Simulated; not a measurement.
# SiYSc4, a composed functional: a self-consistent calculation at fixed positions

Program: an electronic-structure code (development build), plane waves with its own PAW datasets. The system is an isolated atom, molecule or cluster in a periodic box.

## Input

Lengths are in Å, energies in eV and positions fractional. Keys for the starting density, mixing and convergence are left out.

```yaml
crystal:
  lattice:
    - [14.81333, 0.0, 0.0]
    - [0.0, 15.7117, 0.0]
    - [0.0, 0.0, 15.046443]
  atoms:
    - { symbol: Si, position: [0.493173834, 0.551136359, 0.51897377] }
    - { symbol: "Y", position: [0.50239758, 0.374901989, 0.608522247] }
    - { symbol: Sc, position: [0.60236168, 0.450625811, 0.42523574] }
    - { symbol: Sc, position: [0.409463435, 0.44028764, 0.415500249] }
    - { symbol: Sc, position: [0.39763832, 0.612010643, 0.391477753] }
    - { symbol: Sc, position: [0.587014716, 0.625098011, 0.395470772] }
kpoints:
  mp_grid: { grid: [1, 1, 1], shift: [0.0, 0.0, 0.0] }
magnetization:
  spin_polarized: false
scf:
  occupations: { method: fermi_dirac }
  lower_state_search: "off"
hamiltonian:
  pseudopotentials: { kind: paw }
  xc: { exchange: { rpw86: 0.11, b88: 0.89 }, correlation: lda }
total_charge: -1
basis:
  ecutwfc: 420
```

## Result

- Free energy: -13215.8550 eV per cell, -2202.6425 eV per atom (its zero depends on the PAW datasets)
- Energy extrapolated to zero smearing: -13215.6141 eV per cell
- Valence electrons: 60
- k-points at the start of the run: 1
- Spin: not polarised

Electrons near each atom are the smooth valence density's integral over a sphere (radii in Å: Si 1.40, Y 1.40, Sc 1.40). The spheres may overlap, only waves up to 11 Å⁻¹ are summed, and the values aren't ionic charges.

| Atom | Electrons |
|---|---|
| Si 1 | 3.40 |
| Y 2 | 8.75 |
| Sc 3 | 9.56 |
| Sc 4 | 9.58 |
| Sc 5 | 9.59 |
| Sc 6 | 9.57 |

Long-wave Fourier components of the smooth valence density, as its integral over the cell times exp(-iG·r), in electrons:

| h k l | d, Å | Re | Im |
|---|---|---|---|
| 0 1 0 | 15.712 | -47.5 | 1.01 |
| 0 0 1 | 15.046 | -47.9 | -16.5 |
| 1 0 0 | 14.813 | -50.2 | -0.21 |
| 0 1 1 | 10.867 | 48.4 | 13.5 |
| 0 1 -1 | 10.867 | 28.6 | -14.5 |
| 1 1 0 | 10.778 | 39.9 | 0.36 |
| 1 -1 0 | 10.778 | 39.4 | 0.13 |
| 1 0 1 | 10.556 | 39.5 | 11.9 |
| 1 0 -1 | 10.556 | 40.9 | -12.2 |
| 1 1 1 | 8.762 | -40.3 | -10.5 |
| 1 1 -1 | 8.762 | -24.4 | 10.2 |
| 1 -1 1 | 8.762 | -22.8 | -10.1 |
| 1 -1 -1 | 8.762 | -41.3 | 10.8 |
| 0 2 0 | 7.856 | 19.8 | 0.20 |

This state isn't known to be the ground state.
